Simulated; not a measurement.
# Cu4S2, PBE: a self-consistent calculation at fixed positions

Program: an electronic-structure code (development build), plane waves with its own PAW datasets. The cell is a known structure type with other elements put in, at an estimated volume. It was generated, and needn't be a real material.

## Input

Lengths are in Å, energies in eV and positions fractional. Keys for the starting density, mixing and convergence are left out.

```yaml
crystal:
  lattice:
    - [3.842835, 0.0, 0.0]
    - [0.0, 6.27663, 0.0]
    - [-1.280661, 0.0, 7.2469]
  atoms:
    - { symbol: Cu, position: [0.5, 0.0, 0.5] }
    - { symbol: Cu, position: [0.5, 0.5, 0.5] }
    - { symbol: S, position: [0.25, 0.25, 0.25] }
    - { symbol: S, position: [0.75, 0.75, 0.75] }
    - { symbol: Cu, position: [0.875, 0.375, 0.875] }
    - { symbol: Cu, position: [0.125, 0.875, 0.125] }
kpoints:
  mp_grid: { grid: [5, 3, 3], shift: [0.5, 0.0, 0.5] }
magnetization:
  spin_polarized: false
scf:
  occupations: { method: fermi_dirac, width: 0.0465 }
  lower_state_search: "off"
hamiltonian:
  pseudopotentials: { kind: paw }
  xc: pbe
basis:
  ecutwfc: 420
```

## Result

- Free energy: -28299.8935 eV per cell, -4716.6489 eV per atom (its zero depends on the PAW datasets)
- Energy extrapolated to zero smearing: -28299.8833 eV per cell
- Valence electrons: 88
- k-points at the start of the run: 16
- Spin: not polarised

Electrons near each atom are the smooth valence density's integral over a sphere (radii in Å: Cu 1.40, S 1.32). The spheres may overlap, only waves up to 11 Å⁻¹ are summed, and the values aren't ionic charges.

| Atom | Electrons |
|---|---|
| Cu 1 | 18.06 |
| Cu 2 | 18.06 |
| S 3 | 5.10 |
| S 4 | 5.10 |
| Cu 5 | 17.89 |
| Cu 6 | 17.89 |

Long-wave Fourier components of the smooth valence density, as the integral over the cell of the density times exp(-iG·r), in electrons:

| h k l | d, Å | Re | Im |
|---|---|---|---|
| 0 0 1 | 7.247 | -10.6 | 0.00 |
| 0 1 1 | 4.745 | 7.93 | -16.9 |
| 0 1 -1 | 4.745 | -7.93 | 16.9 |
| 1 0 0 | 3.784 | -9.35 | 0.00 |
| 0 0 2 | 3.623 | 24.3 | 0.00 |
| 1 0 -1 | 3.623 | 69.0 | 0.00 |
| 1 1 0 | 3.241 | 9.25 | -15.1 |
| 1 -1 0 | 3.241 | -9.25 | -15.1 |
| 0 2 0 | 3.138 | 24.1 | 29.7 |
| 0 1 2 | 3.138 | 20.9 | -20.9 |
| 0 1 -2 | 3.138 | -20.9 | 20.9 |
| 1 0 1 | 3.138 | 24.0 | 0.00 |
| 0 2 1 | 2.880 | -28.4 | 20.2 |
| 0 2 -1 | 2.880 | -28.4 | 20.2 |

This state isn't known to be the ground state.
